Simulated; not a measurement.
# FeO3Ba, a composed functional: a self-consistent calculation at fixed positions

Program: an electronic-structure code (development build), plane waves with its own PAW datasets. The cell is strained, with displaced atoms. It was generated, and needn't be a real material.

## Input

Lengths are in Å, energies in eV and positions fractional. Keys for the starting density, mixing and convergence are left out.

```yaml
crystal:
  lattice:
    - [4.036266, 0.034677, 0.026141]
    - [0.034677, 4.166466, 0.130473]
    - [0.026141, 0.130473, 4.094809]
  atoms:
    - { symbol: Fe, position: [0.472427, 0.499511, 0.492308], spin: 4.0 }
    - { symbol: O, position: [0.491067, 0.534295, 0.008261] }
    - { symbol: O, position: [0.004647, 0.513629, 0.516902] }
    - { symbol: O, position: [0.504815, 0.989388, 0.503124] }
    - { symbol: Ba, position: [0.006504, 0.003418, 0.989366] }
kpoints:
  mp_grid: { grid: [3, 3, 3], shift: [0, 0, 0] }
magnetization:
  spin_polarized: true
scf:
  occupations: { method: fermi_dirac }
  lower_state_search: full
hamiltonian:
  pseudopotentials: { kind: paw }
  xc: { exchange: pbe, correlation: pbe, exx: { coeff: 0.242 } }
basis:
  ecutwfc: 420
```

## Result

The hybrid ran on the mesh above. Its free energy and density were then corrected to a 5×4×5 mesh, by adding the change that a PBE run showed between the two meshes.

- Free energy: -12136.0273 eV per cell, -2427.2055 eV per atom (its zero depends on the PAW datasets)
- Valence electrons: 44
- Spin: collinear
- Total spin moment of the cell: about 4.0 μB

Electrons near each atom are the smooth valence density's integral over a sphere (radii in Å: Fe 1.40, O 0.95, Ba 1.40). The spheres may overlap, only waves up to 11 Å⁻¹ are summed, and the values aren't ionic charges. The spin moments are the program's own, from other spheres that don't overlap.

| Atom | Electrons | Spin moment, μB |
|---|---|---|
| Fe 1 | 15.59 | 3.61 |
| O 2 | 5.62 | -0.01 |
| O 3 | 5.64 | 0.04 |
| O 4 | 5.60 | -0.03 |
| Ba 5 | 7.37 | 0.00 |

Long-wave Fourier components of the smooth valence density, as the integral over the cell of the density times exp(-iG·r), in electrons:

| h k l | d, Å | Re | Im |
|---|---|---|---|
| 0 1 0 | 4.160 | -12.4 | 1.78 |
| 0 0 1 | 4.088 | -12.5 | 0.11 |
| 1 0 0 | 4.036 | -12.4 | -2.71 |
| 0 1 1 | 3.012 | 10.1 | 0.87 |
| 1 1 0 | 2.920 | 9.49 | 1.38 |
| 1 0 1 | 2.890 | 9.38 | 2.87 |
| 1 -1 0 | 2.873 | 9.25 | 3.16 |
| 1 0 -1 | 2.855 | 9.42 | 0.16 |
| 0 1 -1 | 2.828 | 9.44 | -0.35 |
| 1 1 1 | 2.438 | 3.89 | -3.78 |
| 1 -1 -1 | 2.390 | 3.41 | 0.16 |
| 1 1 -1 | 2.319 | 3.29 | -1.66 |
| 1 -1 1 | 2.313 | 3.33 | -1.80 |
| 0 2 0 | 2.080 | 18.9 | -1.41 |

This state isn't known to be the ground state. The atoms' spin moments are those before the correction to the finer mesh. A hybrid can settle in a wrong state on a partly filled d or f shell, so these values are doubtful.
